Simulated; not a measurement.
# YbF3S3, r2SCAN: a self-consistent calculation at fixed positions

Program: an electronic-structure code (development build), plane waves with its own PAW datasets. The system is an isolated atom, molecule or cluster in a periodic box.

## Input

Lengths are in Å, energies in eV and positions fractional. Keys for the starting density, mixing and convergence are left out.

```yaml
crystal:
  lattice:
    - [16.663368, 0.0, 0.0]
    - [0.0, 16.663368, 0.0]
    - [0.0, 0.0, 16.663368]
  atoms:
    - { symbol: Yb, position: [0.5, 0.5, 0.5] }
    - { symbol: F, position: [0.637181683, 0.5, 0.5] }
    - { symbol: F, position: [0.5, 0.637181683, 0.5] }
    - { symbol: F, position: [0.362818317, 0.5, 0.5] }
    - { symbol: S, position: [0.5, 0.350427245, 0.5] }
    - { symbol: S, position: [0.5, 0.5, 0.649572755] }
    - { symbol: S, position: [0.5, 0.5, 0.350427245] }
kpoints:
  mp_grid: { grid: [1, 1, 1], shift: [0.0, 0.0, 0.0] }
magnetization:
  spin_polarized: false
scf:
  occupations: { method: gaussian, width: 0.168 }
  lower_state_search: standard
hamiltonian:
  pseudopotentials: { kind: paw }
  xc: r2scan
basis:
  ecutwfc: 500
```

## Result

- Free energy: -18944.4525 eV per cell, -2706.3504 eV per atom (its zero depends on the PAW datasets)
- Energy extrapolated to zero smearing: -18944.2280 eV per cell
- Valence electrons: 63
- k-points at the start of the run: 1
- Spin: not polarised

Electrons near each atom are the smooth valence density's integral over a sphere (radii in Å: Yb 1.40, F 0.96, S 1.32). The spheres may overlap, only waves up to 11 Å⁻¹ are summed, and the values aren't ionic charges.

| Atom | Electrons |
|---|---|
| Yb 1 | 22.07 |
| F 2 | 6.57 |
| F 3 | 6.56 |
| F 4 | 6.57 |
| S 5 | 4.84 |
| S 6 | 4.83 |
| S 7 | 4.83 |

Long-wave Fourier components of the smooth valence density, as its integral over the cell times exp(-iG·r), in electrons:

| h k l | d, Å | Re | Im |
|---|---|---|---|
| 0 0 1 | 16.663 | -57.3 | 0.00 |
| 0 1 0 | 16.663 | -57.1 | 0.81 |
| 1 0 0 | 16.663 | -56.8 | 0.00 |
| 0 1 1 | 11.783 | 51.6 | -0.90 |
| 0 1 -1 | 11.783 | 51.6 | -0.90 |
| 1 0 1 | 11.783 | 51.4 | 0.00 |
| 1 0 -1 | 11.783 | 51.4 | 0.00 |
| 1 1 0 | 11.783 | 51.1 | -0.89 |
| 1 -1 0 | 11.783 | 51.1 | 0.89 |
| 1 1 1 | 9.621 | -45.8 | 0.98 |
| 1 1 -1 | 9.621 | -45.8 | 0.98 |
| 1 -1 1 | 9.621 | -45.8 | -0.98 |
| 1 -1 -1 | 9.621 | -45.8 | -0.98 |
| 0 0 2 | 8.332 | 45.4 | 0.00 |

This state isn't known to be the ground state.
